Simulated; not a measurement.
# P3Ag3Ca3, PBE: a self-consistent calculation at fixed positions

Program: an electronic-structure code (development build), plane waves with its own PAW datasets. The cell is a slab in vacuum. It was generated, and needn't be a real material.

## Input

Lengths are in Å, energies in eV and positions fractional. Keys for the starting density, mixing and convergence are left out.

```yaml
crystal:
  lattice:
    - [6.757053, 0.0, 0.0]
    - [0.165112, -4.195894, 0.0]
    - [0.0, 0.0, 19.9673263]
  atoms:
    - { symbol: P, position: [0.076648, 0.033427, 0.50814585] }
    - { symbol: P, position: [0.574504, 0.047044, 0.40657086] }
    - { symbol: Ag, position: [0.829285, 0.005662, 0.61423692] }
    - { symbol: Ag, position: [0.444721, 0.013143, 0.53210361] }
    - { symbol: Ag, position: [0.946596, 0.026166, 0.38286121] }
    - { symbol: Ca, position: [0.184315, 0.527378, 0.61713879] }
    - { symbol: Ca, position: [0.246995, 0.552408, 0.43543481] }
    - { symbol: Ca, position: [0.796262, 0.49576, 0.48747184] }
    - { symbol: P, position: [0.608179, 0.570922, 0.6135307] }
kpoints:
  mp_grid: { grid: [3, 4, 1], shift: [0.0, 0.5, 0.0] }
magnetization:
  spin_polarized: false
scf:
  occupations: { method: fermi_dirac }
hamiltonian:
  pseudopotentials: { kind: paw }
  xc: pbe
basis:
  ecutwfc: 420
efield:
  axis: 3
  dipole_correction: true
```

## Result

- Free energy: -30491.6935 eV per cell, -3387.9659 eV per atom (its zero depends on the PAW datasets)
- Energy extrapolated to zero smearing: -30491.6549 eV per cell
- Valence electrons: 102
- k-points at the start of the run: 6
- Spin: not polarised

Electrons near each atom are the smooth valence density's integral over a sphere (radii in Å: P 1.39, Ag 1.40, Ca 1.40). The spheres may overlap, only waves up to 11 Å⁻¹ are summed, and the values aren't ionic charges.

| Atom | Electrons |
|---|---|
| P 1 | 4.61 |
| P 2 | 4.30 |
| Ag 3 | 18.10 |
| Ag 4 | 18.12 |
| Ag 5 | 18.03 |
| Ca 6 | 8.39 |
| Ca 7 | 8.51 |
| Ca 8 | 8.58 |
| P 9 | 4.42 |

Long-wave Fourier components of the smooth valence density, as its integral over the cell times exp(-iG·r), in electrons:

| h k l | d, Å | Re | Im |
|---|---|---|---|
| 0 0 1 | 19.967 | -85.3 | 6.16 |
| 0 0 2 | 9.984 | 44.6 | -8.91 |
| 1 0 0 | 6.752 | 10.8 | 9.77 |
| 0 0 3 | 6.656 | -1.83 | 7.37 |
| 1 0 1 | 6.396 | -8.62 | -12.8 |
| 1 0 -1 | 6.396 | -2.28 | 0.43 |
| 1 0 2 | 5.593 | -2.52 | 8.34 |
| 1 0 -2 | 5.593 | -12.1 | -12.8 |
| 0 0 4 | 4.992 | -23.2 | -3.52 |
| 1 0 3 | 4.740 | 15.7 | -1.15 |
| 1 0 -3 | 4.740 | 23.9 | 21.1 |
| 0 1 0 | 4.196 | 27.9 | -1.18 |
| 0 1 1 | 4.106 | -24.6 | -0.67 |
| 0 1 -1 | 4.106 | -19.9 | 2.77 |

This state isn't known to be the ground state.
